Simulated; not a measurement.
# Te2Pd2, r2SCAN: a self-consistent calculation at fixed positions

Program: an electronic-structure code (development build), plane waves with its own PAW datasets. The cell is strained, with displaced atoms. It was generated, and needn't be a real material.

## Input

Lengths are in Å, energies in eV and positions fractional. Keys for the starting density, mixing and convergence are left out.

```yaml
crystal:
  lattice:
    - [4.065056, 0.064145, 0.006903]
    - [-1.976976, 3.474069, 0.001267]
    - [0.009472, 0.007477, 5.838579]
  atoms:
    - { symbol: Te, position: [0.304766, 0.615721, 0.24166] }
    - { symbol: Te, position: [0.670215, 0.315253, 0.761086] }
    - { symbol: Pd, position: [0.047854, 0.034172, 0.00022] }
    - { symbol: Pd, position: [0.01009, 0.941104, 0.496983] }
kpoints:
  mp_grid: { grid: [5, 5, 3], shift: [0.5, 0.5, 0.5] }
magnetization:
  spin_polarized: false
scf:
  occupations: { method: fermi_dirac }
  lower_state_search: "off"
hamiltonian:
  pseudopotentials: { kind: paw }
  xc: r2scan
basis:
  ecutwfc: 500
```

## Result

- Free energy: -27962.2171 eV per cell, -6990.5543 eV per atom (its zero depends on the PAW datasets)
- Energy extrapolated to zero smearing: -27962.1906 eV per cell
- Valence electrons: 68
- k-points at the start of the run: 38
- Spin: not polarised

Electrons near each atom are the smooth valence density's integral over a sphere (radii in Å: Te 1.40, Pd 1.40). The spheres may overlap, only waves up to 11 Å⁻¹ are summed, and the values aren't ionic charges.

| Atom | Electrons |
|---|---|
| Te 1 | 14.21 |
| Te 2 | 14.17 |
| Pd 3 | 17.53 |
| Pd 4 | 17.39 |

Long-wave Fourier components of the smooth valence density, as its integral over the cell times exp(-iG·r), in electrons:

| h k l | d, Å | Re | Im |
|---|---|---|---|
| 0 0 1 | 5.838 | 1.64 | -0.34 |
| 1 0 0 | 3.565 | 16.9 | -5.42 |
| 0 1 0 | 3.505 | 12.7 | -0.74 |
| 1 -1 0 | 3.468 | 14.2 | -5.10 |
| 1 0 1 | 3.048 | -18.2 | -4.24 |
| 1 0 -1 | 3.037 | 16.2 | -1.07 |
| 0 1 1 | 3.008 | 14.8 | -4.00 |
| 0 1 -1 | 3.002 | -14.9 | -10.1 |
| 1 -1 1 | 2.984 | 16.3 | 1.41 |
| 1 -1 -1 | 2.980 | -15.4 | 6.29 |
| 0 0 2 | 2.919 | 4.74 | 0.72 |
| 1 0 2 | 2.263 | 21.3 | -2.63 |
| 1 0 -2 | 2.254 | 24.3 | -2.82 |
| 0 1 2 | 2.246 | 25.7 | 3.39 |

This state isn't known to be the ground state.
